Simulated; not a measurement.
# Ce6Ge6Co4, PBE: a self-consistent calculation at fixed positions

Program: an electronic-structure code (development build), plane waves with its own PAW datasets. The cell is a known structure type with other elements put in, then strained and with its atoms displaced. It was generated, and needn't be a real material.

## Input

Lengths are in Å, energies in eV and positions fractional. Keys for the starting density, mixing and convergence are left out.

```yaml
crystal:
  lattice:
    - [4.388251, 0.041319, 0.036818]
    - [2.143819, -5.401604, 0.049118]
    - [-0.119565, 0.081909, -14.418886]
  atoms:
    - { symbol: Ce, position: [0.122985, 0.752708, 0.745148] }
    - { symbol: Ce, position: [0.932862, 0.253096, 0.253618] }
    - { symbol: Ge, position: [0.804087, 0.272412, 0.759054] }
    - { symbol: Ge, position: [0.098376, 0.749245, 0.267797] }
    - { symbol: Ge, position: [0.144364, 0.747325, 0.968976] }
    - { symbol: Ge, position: [0.837262, 0.249352, 0.445616] }
    - { symbol: Ge, position: [0.887694, 0.201994, 0.053211] }
    - { symbol: Ge, position: [0.136404, 0.763175, 0.556215] }
    - { symbol: Ce, position: [0.385812, 0.172769, 0.88053] }
    - { symbol: Ce, position: [0.625276, 0.817815, 0.390279] }
    - { symbol: Ce, position: [0.596439, 0.807927, 0.125262] }
    - { symbol: Ce, position: [0.474913, 0.112576, 0.614678] }
    - { symbol: Co, position: [0.73525, 0.607424, 0.900423] }
    - { symbol: Co, position: [0.31117, 0.412645, 0.40652] }
    - { symbol: Co, position: [0.270252, 0.424347, 0.095839] }
    - { symbol: Co, position: [0.642847, 0.567555, 0.598678] }
kpoints:
  mp_grid: { grid: [5, 4, 2], shift: [0.5, 0.5, 0.5] }
magnetization:
  spin_polarized: false
scf:
  occupations: { method: cold, width: 0.0128 }
  lower_state_search: "off"
hamiltonian:
  pseudopotentials: { kind: paw }
  xc: pbe
basis:
  ecutwfc: 420
```

## Result

- Free energy: -85733.5593 eV per cell, -5358.3475 eV per atom (its zero depends on the PAW datasets)
- Energy extrapolated to zero smearing: -85733.5590 eV per cell
- Valence electrons: 224
- k-points at the start of the run: 20
- Spin: not polarised

Electrons near each atom are the smooth valence density's integral over a sphere (radii in Å: Ce 1.40, Ge 1.40, Co 1.39). The spheres may overlap, only waves up to 11 Å⁻¹ are summed, and the values aren't ionic charges.

| Atom | Electrons |
|---|---|
| Ce 1 | 9.40 |
| Ce 2 | 9.43 |
| Ge 3 | 13.12 |
| Ge 4 | 13.21 |
| Ge 5 | 13.03 |
| Ge 6 | 13.14 |
| Ge 7 | 12.96 |
| Ge 8 | 13.19 |
| Ce 9 | 9.32 |
| Ce 10 | 9.43 |
| Ce 11 | 9.33 |
| Ce 12 | 9.38 |
| Co 13 | 16.47 |
| Co 14 | 16.60 |
| Co 15 | 16.50 |
| Co 16 | 16.63 |

Long-wave Fourier components of the smooth valence density, as its integral over the cell times exp(-iG·r), in electrons:

| h k l | d, Å | Re | Im |
|---|---|---|---|
| 0 0 1 | 14.417 | -1.92 | -0.90 |
| 0 0 2 | 7.208 | 22.7 | 0.62 |
| 0 1 0 | 5.421 | -32.9 | 4.26 |
| 0 1 -1 | 5.094 | 6.53 | 0.57 |
| 0 1 1 | 5.055 | -4.67 | 0.88 |
| 0 0 3 | 4.806 | 4.22 | -4.20 |
| 0 1 -2 | 4.357 | -13.9 | 3.98 |
| 0 1 2 | 4.309 | -8.01 | -0.74 |
| 1 0 0 | 4.094 | 13.0 | 2.89 |
| 1 1 0 | 4.040 | 25.1 | 6.02 |
| 1 0 -1 | 3.950 | 31.6 | 7.35 |
| 1 0 1 | 3.926 | -8.65 | -13.4 |
| 1 1 -1 | 3.911 | -29.2 | -7.10 |
| 1 1 1 | 3.871 | 7.28 | 3.87 |

This state isn't known to be the ground state.
